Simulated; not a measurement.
# Ru2Ge2Nd, PBE: a self-consistent calculation at fixed positions

Program: an electronic-structure code (development build), plane waves with its own PAW datasets. The cell matches entry 1540157 of the Crystallography Open Database, at 1.038 times its volume per atom.

## Input

Lengths are in Å, energies in eV and positions fractional. Keys for the starting density, mixing and convergence are left out.

```yaml
crystal:
  lattice:
    - [0.0, 4.317143, 0.0]
    - [4.317143, 0.0, 0.0]
    - [2.158572, 2.158572, -5.019793]
  atoms:
    - { symbol: Ru, position: [0.75, 0.25, 0.5] }
    - { symbol: Ru, position: [0.25, 0.75, 0.5] }
    - { symbol: Ge, position: [0.38, 0.38, 0.24] }
    - { symbol: Ge, position: [0.62, 0.62, 0.76] }
    - { symbol: Nd, position: [0.0, 0.0, 0.0] }
kpoints:
  mp_grid: { grid: [5, 5, 4], shift: [0.5, 0.5, 0.5] }
magnetization:
  spin_polarized: false
scf:
  occupations: { method: fermi_dirac }
  lower_state_search: "off"
hamiltonian:
  pseudopotentials: { kind: paw }
  xc: pbe
basis:
  ecutwfc: 420
```

## Result

- Free energy: -27679.6933 eV per cell, -5535.9387 eV per atom (its zero depends on the PAW datasets)
- Energy extrapolated to zero smearing: -27679.3932 eV per cell
- Valence electrons: 74
- k-points at the start of the run: 30
- Spin: not polarised

Electrons near each atom are the smooth valence density's integral over a sphere (radii in Å: Ru 1.40, Ge 1.40, Nd 1.40). The spheres may overlap, only waves up to 11 Å⁻¹ are summed, and the values aren't ionic charges.

| Atom | Electrons |
|---|---|
| Ru 1 | 15.21 |
| Ru 2 | 15.21 |
| Ge 3 | 13.34 |
| Ge 4 | 13.34 |
| Nd 5 | 11.46 |

Long-wave Fourier components of the smooth valence density, as its integral over the cell times exp(-iG·r), in electrons:

| h k l | d, Å | Re | Im |
|---|---|---|---|
| 0 0 1 | 5.020 | -14.7 | 0.00 |
| 0 1 0 | 3.966 | -7.43 | 0.00 |
| 0 1 1 | 3.966 | -7.43 | 0.00 |
| 1 0 0 | 3.966 | -7.43 | 0.00 |
| 1 0 1 | 3.966 | -7.43 | 0.00 |
| 1 1 1 | 3.053 | 6.54 | 0.00 |
| 1 -1 0 | 3.053 | 6.54 | 0.00 |
| 0 1 2 | 2.645 | 16.9 | 0.00 |
| 1 0 2 | 2.645 | 16.9 | 0.00 |
| 0 1 -1 | 2.645 | 16.9 | 0.00 |
| 1 0 -1 | 2.645 | 16.9 | 0.00 |
| 1 1 0 | 2.608 | 23.1 | 0.00 |
| 1 1 2 | 2.608 | 23.1 | 0.00 |
| 1 -1 1 | 2.608 | 23.1 | 0.00 |

This state isn't known to be the ground state.
